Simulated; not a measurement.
# NH3, r2SCAN: a self-consistent calculation at fixed positions

Program: an electronic-structure code (development build), plane waves with its own PAW datasets. The system is an isolated atom, molecule or cluster in a periodic box.

## Input

Lengths are in Å, energies in eV and positions fractional. Keys for the starting density, mixing and convergence are left out.

```yaml
crystal:
  lattice:
    - [8.689882, 0.0, 0.0]
    - [0.0, 8.502024, 0.0]
    - [0.0, 0.0, 9.252949]
  atoms:
    - { symbol: "N", position: [0.542019627, 0.513150468, 0.503059657] }
    - { symbol: H, position: [0.564974912, 0.446550195, 0.591447333] }
    - { symbol: H, position: [0.435025088, 0.5553627, 0.525566602] }
    - { symbol: H, position: [0.543012594, 0.4446373, 0.408552667] }
kpoints:
  mp_grid: { grid: [1, 1, 1], shift: [0.0, 0.0, 0.0] }
magnetization:
  spin_polarized: false
scf:
  occupations: { method: fixed }
  lower_state_search: "off"
hamiltonian:
  pseudopotentials: { kind: paw }
  xc: r2scan
basis:
  ecutwfc: 500
```

## Result

- Free energy: -433.5766 eV per cell, -108.3941 eV per atom (its zero depends on the PAW datasets)
- Valence electrons: 8
- k-points at the start of the run: 1
- Spin: not polarised

Electrons near each atom are the smooth valence density's integral over a sphere (radii in Å: N 1.02, H 0.66). The spheres may overlap, only waves up to 11 Å⁻¹ are summed, and the values aren't ionic charges.

| Atom | Electrons |
|---|---|
| N 1 | 5.42 |
| H 2 | 0.97 |
| H 3 | 0.96 |
| H 4 | 0.90 |

Long-wave Fourier components of the smooth valence density, as its integral over the cell times exp(-iG·r), in electrons:

| h k l | d, Å | Re | Im |
|---|---|---|---|
| 0 0 1 | 9.253 | -7.40 | 0.22 |
| 1 0 0 | 8.690 | -7.22 | 1.61 |
| 0 1 0 | 8.502 | -7.38 | 0.22 |
| 1 0 1 | 6.334 | 6.65 | -1.65 |
| 1 0 -1 | 6.334 | 6.71 | -1.28 |
| 0 1 1 | 6.261 | 6.79 | -0.48 |
| 0 1 -1 | 6.261 | 6.87 | -0.07 |
| 1 1 0 | 6.077 | 6.72 | -1.68 |
| 1 -1 0 | 6.077 | 6.61 | -1.31 |
| 1 1 1 | 5.080 | -6.16 | 1.79 |
| 1 1 -1 | 5.080 | -6.29 | 1.40 |
| 1 -1 1 | 5.080 | -6.15 | 1.28 |
| 1 -1 -1 | 5.080 | -6.13 | 0.98 |
| 0 0 2 | 4.627 | 5.88 | -0.39 |

This state isn't known to be the ground state.
